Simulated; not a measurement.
# P6Sn2Ni4CoPb, PBEsol: a self-consistent calculation at fixed positions

Program: an electronic-structure code (development build), plane waves with its own PAW datasets. The cell is a stack of two films. It was generated, and needn't be a real material.

## Input

Lengths are in Å, energies in eV and positions fractional. Keys for the starting density, mixing and convergence are left out.

```yaml
crystal:
  lattice:
    - [5.152075, -0.002936, -0.090887]
    - [0.288545, 5.103725, -0.004962]
    - [-0.17294, 0.000343, 9.723655]
  atoms:
    - { symbol: P, position: [0.010731, 0.415503, 0.48095] }
    - { symbol: P, position: [0.430799, 0.446656, 0.192727] }
    - { symbol: P, position: [0.904195, 0.856246, 0.174096] }
    - { symbol: P, position: [0.367668, 0.785953, 0.177616] }
    - { symbol: P, position: [0.376199, 0.348787, 0.438237] }
    - { symbol: P, position: [0.915853, 0.878671, 0.458884] }
    - { symbol: Sn, position: [0.449501, 0.865725, 0.463647] }
    - { symbol: Sn, position: [0.894861, 0.311975, 0.160324] }
    - { symbol: Ni, position: [0.288952, 0.482939, 0.844075] }
    - { symbol: Ni, position: [0.541548, 0.225889, 0.688939] }
    - { symbol: Ni, position: [0.290166, 0.996002, 0.830479] }
    - { symbol: Ni, position: [0.983796, 0.278404, 0.703122] }
    - { symbol: Co, position: [0.826242, 0.234622, 0.904258] }
    - { symbol: Pb, position: [0.827191, 0.790073, 0.7654] }
kpoints:
  mp_grid: { grid: [4, 4, 2], shift: [0.5, 0.0, 0.0] }
magnetization:
  spin_polarized: false
scf:
  occupations: { method: fermi_dirac, width: 0.0214 }
  lower_state_search: "off"
hamiltonian:
  pseudopotentials: { kind: paw }
  xc: pbesol
basis:
  ecutwfc: 420
```

## Result

- Free energy: -56398.0138 eV per cell, -4028.4296 eV per atom (its zero depends on the PAW datasets)
- Energy extrapolated to zero smearing: -56398.0009 eV per cell
- Valence electrons: 161
- k-points at the start of the run: 16
- Spin: not polarised

Electrons near each atom are the smooth valence density's integral over a sphere (radii in Å: P 1.39, Sn 1.40, Ni 1.38, Co 1.39, Pb 1.40). The spheres may overlap, only waves up to 11 Å⁻¹ are summed, and the values aren't ionic charges.

| Atom | Electrons |
|---|---|
| P 1 | 4.90 |
| P 2 | 5.23 |
| P 3 | 4.46 |
| P 4 | 5.14 |
| P 5 | 4.98 |
| P 6 | 4.47 |
| Sn 7 | 12.40 |
| Sn 8 | 12.46 |
| Ni 9 | 17.39 |
| Ni 10 | 17.68 |
| Ni 11 | 17.50 |
| Ni 12 | 18.01 |
| Co 13 | 16.61 |
| Pb 14 | 12.07 |

Long-wave Fourier components of the smooth valence density, as its integral over the cell times exp(-iG·r), in electrons:

| h k l | d, Å | Re | Im |
|---|---|---|---|
| 0 0 1 | 9.719 | 8.27 | 55.2 |
| 1 0 0 | 5.142 | 4.17 | -2.08 |
| 0 1 0 | 5.104 | 4.14 | -37.0 |
| 0 0 2 | 4.859 | -37.3 | 16.5 |
| 1 0 -1 | 4.613 | 6.35 | 0.40 |
| 0 1 1 | 4.519 | 19.2 | -4.22 |
| 0 1 -1 | 4.519 | -32.0 | -16.9 |
| 1 0 1 | 4.480 | 19.9 | 0.70 |
| 1 1 0 | 3.728 | 5.53 | -10.9 |
| 1 0 -2 | 3.596 | -29.0 | 8.39 |
| 1 -1 0 | 3.525 | -22.5 | 16.1 |
| 0 1 2 | 3.519 | -10.2 | 22.0 |
| 0 1 -2 | 3.519 | 15.6 | 10.8 |
| 1 1 -1 | 3.511 | 25.1 | 1.38 |

This state isn't known to be the ground state.
